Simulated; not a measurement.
# Ce2Sb4Al2, PBE: a self-consistent calculation at fixed positions

Program: an electronic-structure code (development build), plane waves with its own PAW datasets. The cell is a known structure type with other elements put in, then strained and with its atoms displaced. It was generated, and needn't be a real material.

## Input

Lengths are in Å, energies in eV and positions fractional. Keys for the starting density, mixing and convergence are left out.

```yaml
crystal:
  lattice:
    - [2.363137, 4.069488, -0.010708]
    - [-2.277853, 4.020249, 0.045551]
    - [-0.153345, 0.054832, 12.714435]
  atoms:
    - { symbol: Ce, position: [0.928163, 0.056881, 0.193821] }
    - { symbol: Ce, position: [0.035651, 0.998755, 0.829104] }
    - { symbol: Sb, position: [0.229101, 0.371332, 0.985602] }
    - { symbol: Sb, position: [0.63323, 0.655392, 0.003621] }
    - { symbol: Sb, position: [0.379881, 0.270747, 0.37659] }
    - { symbol: Sb, position: [0.652086, 0.666703, 0.633185] }
    - { symbol: Al, position: [0.323484, 0.337076, 0.585499] }
    - { symbol: Al, position: [0.71873, 0.622827, 0.421703] }
kpoints:
  mp_grid: { grid: [5, 5, 2], shift: [0.5, 0.0, 0.0] }
magnetization:
  spin_polarized: false
scf:
  occupations: { method: fermi_dirac }
  lower_state_search: "off"
hamiltonian:
  pseudopotentials: { kind: paw }
  xc: pbe
basis:
  ecutwfc: 420
```

## Result

- Free energy: -40164.1375 eV per cell, -5020.5172 eV per atom (its zero depends on the PAW datasets)
- Energy extrapolated to zero smearing: -40163.7946 eV per cell
- Valence electrons: 90
- k-points at the start of the run: 26
- Spin: not polarised

Electrons near each atom are the smooth valence density's integral over a sphere (radii in Å: Ce 1.40, Sb 1.40, Al 1.40). The spheres may overlap, only waves up to 11 Å⁻¹ are summed, and the values aren't ionic charges.

| Atom | Electrons |
|---|---|
| Ce 1 | 9.26 |
| Ce 2 | 9.32 |
| Sb 3 | 13.41 |
| Sb 4 | 13.38 |
| Sb 5 | 13.26 |
| Sb 6 | 13.22 |
| Al 7 | 2.00 |
| Al 8 | 2.02 |

Long-wave Fourier components of the smooth valence density, as its integral over the cell times exp(-iG·r), in electrons:

| h k l | d, Å | Re | Im |
|---|---|---|---|
| 0 0 1 | 12.711 | 13.3 | 1.04 |
| 0 0 2 | 6.356 | 14.8 | 3.56 |
| 0 0 3 | 4.237 | 25.4 | 3.69 |
| 1 0 0 | 4.062 | -8.28 | 0.25 |
| 1 1 0 | 4.044 | -10.4 | -6.11 |
| 0 1 0 | 3.988 | -8.92 | -2.73 |
| 1 0 -1 | 3.888 | 15.1 | -4.23 |
| 1 1 1 | 3.864 | 15.9 | -4.40 |
| 1 0 1 | 3.850 | 4.00 | -1.95 |
| 1 1 -1 | 3.844 | -10.8 | -4.08 |
| 0 1 1 | 3.833 | -17.1 | -1.55 |
| 0 1 -1 | 3.778 | 12.0 | 5.23 |
| 1 0 -2 | 3.449 | -30.2 | -4.97 |
| 1 1 2 | 3.426 | -33.3 | -4.52 |

This state isn't known to be the ground state.
